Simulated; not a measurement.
# BrYO4Bi2Pt2Sb2, a composed functional: a self-consistent calculation at fixed positions

Program: an electronic-structure code (development build), plane waves with its own PAW datasets. The cell is a stack of two films. It was generated, and needn't be a real material.

## Input

Lengths are in Å, energies in eV and positions fractional. Keys for the starting density, mixing and convergence are left out.

```yaml
crystal:
  lattice:
    - [4.873896, -0.020744, -0.019133]
    - [-0.017764, 4.096218, 0.009865]
    - [-0.048102, 0.028961, 12.152053]
  atoms:
    - { symbol: Br, position: [0.308153, 0.594724, 0.068538] }
    - { symbol: "Y", position: [0.341726, 0.666911, 0.377375] }
    - { symbol: O, position: [0.35344, 0.2401, 0.480241] }
    - { symbol: O, position: [0.79867, 0.73193, 0.473486] }
    - { symbol: O, position: [0.270924, 0.196796, 0.277932] }
    - { symbol: O, position: [0.83315, 0.741515, 0.297128] }
    - { symbol: Bi, position: [0.786893, 0.234724, 0.536309] }
    - { symbol: Bi, position: [0.825606, 0.291, 0.231991] }
    - { symbol: Pt, position: [0.533147, 0.751642, 0.794124] }
    - { symbol: Pt, position: [0.099712, 0.747769, 0.832773] }
    - { symbol: Sb, position: [0.833079, 0.22505, 0.952685] }
    - { symbol: Sb, position: [0.316836, 0.207558, 0.711479] }
kpoints:
  mp_grid: { grid: [4, 5, 2], shift: [0.0, 0.0, 0.0] }
magnetization:
  spin_polarized: false
scf:
  occupations: { method: fermi_dirac }
  lower_state_search: "off"
hamiltonian:
  pseudopotentials: { kind: paw }
  xc: { exchange: { b88: 0.72, pbe: 0.28 }, correlation: vwn5 }
basis:
  ecutwfc: 420
```

## Result

- Free energy: -72497.9448 eV per cell, -6041.4954 eV per atom (its zero depends on the PAW datasets)
- Energy extrapolated to zero smearing: -72497.8578 eV per cell
- Valence electrons: 138
- k-points at the start of the run: 22
- Spin: not polarised

Electrons near each atom are the smooth valence density's integral over a sphere (radii in Å: Br 1.40, Y 1.40, O 0.95, Bi 1.40, Pt 1.40, Sb 1.40). The spheres may overlap, only waves up to 11 Å⁻¹ are summed, and the values aren't ionic charges.

| Atom | Electrons |
|---|---|
| Br 1 | 6.08 |
| Y 2 | 8.83 |
| O 3 | 5.69 |
| O 4 | 5.69 |
| O 5 | 5.65 |
| O 6 | 5.72 |
| Bi 7 | 12.82 |
| Bi 8 | 12.83 |
| Pt 9 | 17.56 |
| Pt 10 | 17.44 |
| Sb 11 | 12.92 |
| Sb 12 | 13.37 |

Long-wave Fourier components of the smooth valence density, as its integral over the cell times exp(-iG·r), in electrons:

| h k l | d, Å | Re | Im |
|---|---|---|---|
| 0 0 1 | 12.152 | -4.39 | 15.9 |
| 0 0 2 | 6.076 | -18.4 | 27.6 |
| 1 0 0 | 4.874 | 0.58 | 3.63 |
| 1 0 -1 | 4.536 | -3.06 | 7.40 |
| 1 0 1 | 4.511 | 21.0 | -10.1 |
| 0 1 0 | 4.096 | -2.90 | -5.42 |
| 0 0 3 | 4.051 | -17.6 | 1.04 |
| 0 1 1 | 3.887 | -14.1 | 16.7 |
| 0 1 -1 | 3.876 | 12.0 | 0.24 |
| 1 0 -2 | 3.816 | 4.05 | 12.9 |
| 1 0 2 | 3.787 | 10.2 | 20.5 |
| 0 1 2 | 3.404 | -28.6 | -14.7 |
| 0 1 -2 | 3.389 | 25.1 | -13.2 |
| 1 -1 0 | 3.149 | -7.62 | 4.69 |

This state isn't known to be the ground state.
